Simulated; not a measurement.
# Na2Mg4Cl2, PBE: a self-consistent calculation at fixed positions

Program: an electronic-structure code (development build), plane waves with its own PAW datasets. The cell is a known structure type with other elements put in, at an estimated volume. It was generated, and needn't be a real material.

## Input

Lengths are in Å, energies in eV and positions fractional. Keys for the starting density, mixing and convergence are left out.

```yaml
crystal:
  lattice:
    - [5.48746, 0.0, 0.0]
    - [-0.006704, 5.484635, 0.0]
    - [-2.561329, -2.566517, 5.314654]
  atoms:
    - { symbol: Na, position: [0.3684, 0.6338, 0.7495] }
    - { symbol: Na, position: [0.6316, 0.3662, 0.2505] }
    - { symbol: Mg, position: [0.3091, 0.1319, 0.7399] }
    - { symbol: Mg, position: [0.6909, 0.8681, 0.2601] }
    - { symbol: Cl, position: [0.10271, 0.89721, 0.25] }
    - { symbol: Cl, position: [0.89729, 0.10279, 0.75] }
    - { symbol: Mg, position: [0.1319, 0.3093, 0.2406] }
    - { symbol: Mg, position: [0.8681, 0.6907, 0.7594] }
kpoints:
  mp_grid: { grid: [4, 4, 4], shift: [0.5, 0.5, 0.5] }
magnetization:
  spin_polarized: false
scf:
  occupations: { method: fermi_dirac, width: 0.0113 }
  lower_state_search: "off"
hamiltonian:
  pseudopotentials: { kind: paw }
  xc: pbe
basis:
  ecutwfc: 420
```

## Result

- Free energy: -12824.9851 eV per cell, -1603.1231 eV per atom (its zero depends on the PAW datasets)
- Energy extrapolated to zero smearing: -12824.9845 eV per cell
- Valence electrons: 72
- k-points at the start of the run: 32
- Spin: not polarised

Electrons near each atom are the smooth valence density's integral over a sphere (radii in Å: Na 1.40, Mg 1.40, Cl 1.28). The spheres may overlap, only waves up to 11 Å⁻¹ are summed, and the values aren't ionic charges.

| Atom | Electrons |
|---|---|
| Na 1 | 8.59 |
| Na 2 | 8.59 |
| Mg 3 | 9.05 |
| Mg 4 | 9.05 |
| Cl 5 | 6.36 |
| Cl 6 | 6.36 |
| Mg 7 | 9.05 |
| Mg 8 | 9.05 |

Long-wave Fourier components of the smooth valence density, as its integral over the cell times exp(-iG·r), in electrons:

| h k l | d, Å | Re | Im |
|---|---|---|---|
| 0 0 1 | 5.315 | -0.13 | 0.00 |
| 1 0 0 | 4.942 | 3.08 | 0.00 |
| 0 1 0 | 4.939 | 3.21 | 0.00 |
| 1 0 -1 | 4.808 | -7.40 | 0.00 |
| 0 1 -1 | 4.808 | 7.58 | 0.00 |
| 1 -1 0 | 3.882 | 14.9 | 0.00 |
| 1 1 -1 | 3.873 | -0.20 | 0.00 |
| 1 1 0 | 3.203 | -5.91 | 0.00 |
| 1 -1 1 | 3.135 | 5.20 | 0.00 |
| 1 -1 -1 | 3.134 | -5.26 | 0.00 |
| 1 1 -2 | 3.062 | 7.00 | 0.00 |
| 1 0 1 | 3.023 | 8.94 | 0.00 |
| 0 1 1 | 3.022 | -9.03 | 0.00 |
| 0 1 -2 | 2.932 | 1.57 | 0.00 |

This state isn't known to be the ground state.
